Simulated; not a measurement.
# Fe2Ti2O6, PBE +U: a self-consistent calculation at fixed positions

Program: an electronic-structure code (development build), plane waves with its own PAW datasets. The cell matches entry 9000911 of the Crystallography Open Database, at 1.041 times its volume per atom.

## Input

Lengths are in Å, energies in eV and positions fractional. Keys for the starting density, mixing and convergence are left out.

```yaml
crystal:
  lattice:
    - [2.5784512, 1.48867062, 4.76054578]
    - [-2.5784512, 1.48867062, 4.76054578]
    - [0.0, -2.97734124, 4.76054578]
  atoms:
    - { symbol: Fe, position: [0.35542, 0.35542, 0.35542], spin: 4.0 }
    - { symbol: Fe, position: [0.64458, 0.64458, 0.64458], spin: 4.0 }
    - { symbol: Ti, position: [0.14645, 0.14645, 0.14645], spin: 1.0 }
    - { symbol: Ti, position: [0.85355, 0.85355, 0.85355], spin: 1.0 }
    - { symbol: O, position: [0.5623, 0.95085, 0.2214], spin: 0.0 }
    - { symbol: O, position: [0.2214, 0.5623, 0.95085], spin: 0.0 }
    - { symbol: O, position: [0.95085, 0.2214, 0.5623], spin: 0.0 }
    - { symbol: O, position: [0.4377, 0.04915, 0.7786], spin: 0.0 }
    - { symbol: O, position: [0.7786, 0.4377, 0.04915], spin: 0.0 }
    - { symbol: O, position: [0.04915, 0.7786, 0.4377], spin: 0.0 }
kpoints:
  mp_grid: { grid: [4, 4, 4], shift: [0.5, 0.5, 0.5] }
magnetization:
  spin_polarized: true
scf:
  occupations: { method: fermi_dirac, width: 0.041 }
  lower_state_search: full
hamiltonian:
  pseudopotentials: { kind: paw }
  xc: pbe
  hubbard:
    projectors: all-electron-ortho-atomic
    sites:
      - { species: Fe, l: d, u_eff: 5.64 }
      - { species: Ti, l: d, u_eff: 1.46 }
basis:
  ecutwfc: 420
```

## Result

- Free energy: -17367.0239 eV per cell, -1736.7024 eV per atom (its zero depends on the PAW datasets)
- Energy extrapolated to zero smearing: -17367.0239 eV per cell
- Valence electrons: 92
- k-points at the start of the run: 32 (the crystal's symmetry wasn't imposed)
- Spin: collinear
- Total spin moment of the cell: about 0.0 μB

Electrons near each atom are the smooth valence density's integral over a sphere (radii in Å: Fe 1.40, Ti 1.40, O 0.95). The spheres may overlap, only waves up to 11 Å⁻¹ are summed, and the values aren't ionic charges. The spin moments are the program's own, from other spheres that don't overlap.

| Atom | Electrons | Spin moment, μB |
|---|---|---|
| Fe 1 | 15.26 | -3.45 |
| Fe 2 | 15.26 | 3.45 |
| Ti 3 | 11.80 | 0.01 |
| Ti 4 | 11.80 | -0.01 |
| O 5 | 5.74 | 0.00 |
| O 6 | 5.74 | 0.00 |
| O 7 | 5.74 | 0.00 |
| O 8 | 5.74 | 0.00 |
| O 9 | 5.74 | 0.00 |
| O 10 | 5.74 | 0.00 |

Long-wave Fourier components of the smooth valence density, as its integral over the cell times exp(-iG·r), in electrons:

| h k l | d, Å | Re | Im |
|---|---|---|---|
| 1 1 1 | 4.761 | 4.32 | 0.00 |
| 0 0 1 | 4.263 | -3.15 | 0.00 |
| 0 1 0 | 4.263 | -3.16 | 0.00 |
| 1 0 0 | 4.263 | -3.18 | 0.00 |
| 1 1 0 | 3.787 | -13.7 | 0.00 |
| 0 1 1 | 3.787 | -13.7 | 0.00 |
| 1 0 1 | 3.787 | -13.8 | 0.00 |
| 1 1 2 | 2.789 | -28.3 | 0.00 |
| 1 2 1 | 2.789 | -28.2 | 0.00 |
| 2 1 1 | 2.789 | -28.4 | 0.00 |
| 0 1 -1 | 2.579 | 21.5 | 0.00 |
| 1 0 -1 | 2.579 | 21.5 | 0.00 |
| 1 -1 0 | 2.579 | 21.6 | 0.00 |
| 2 2 1 | 2.406 | 0.91 | 0.00 |

This state isn't known to be the ground state.
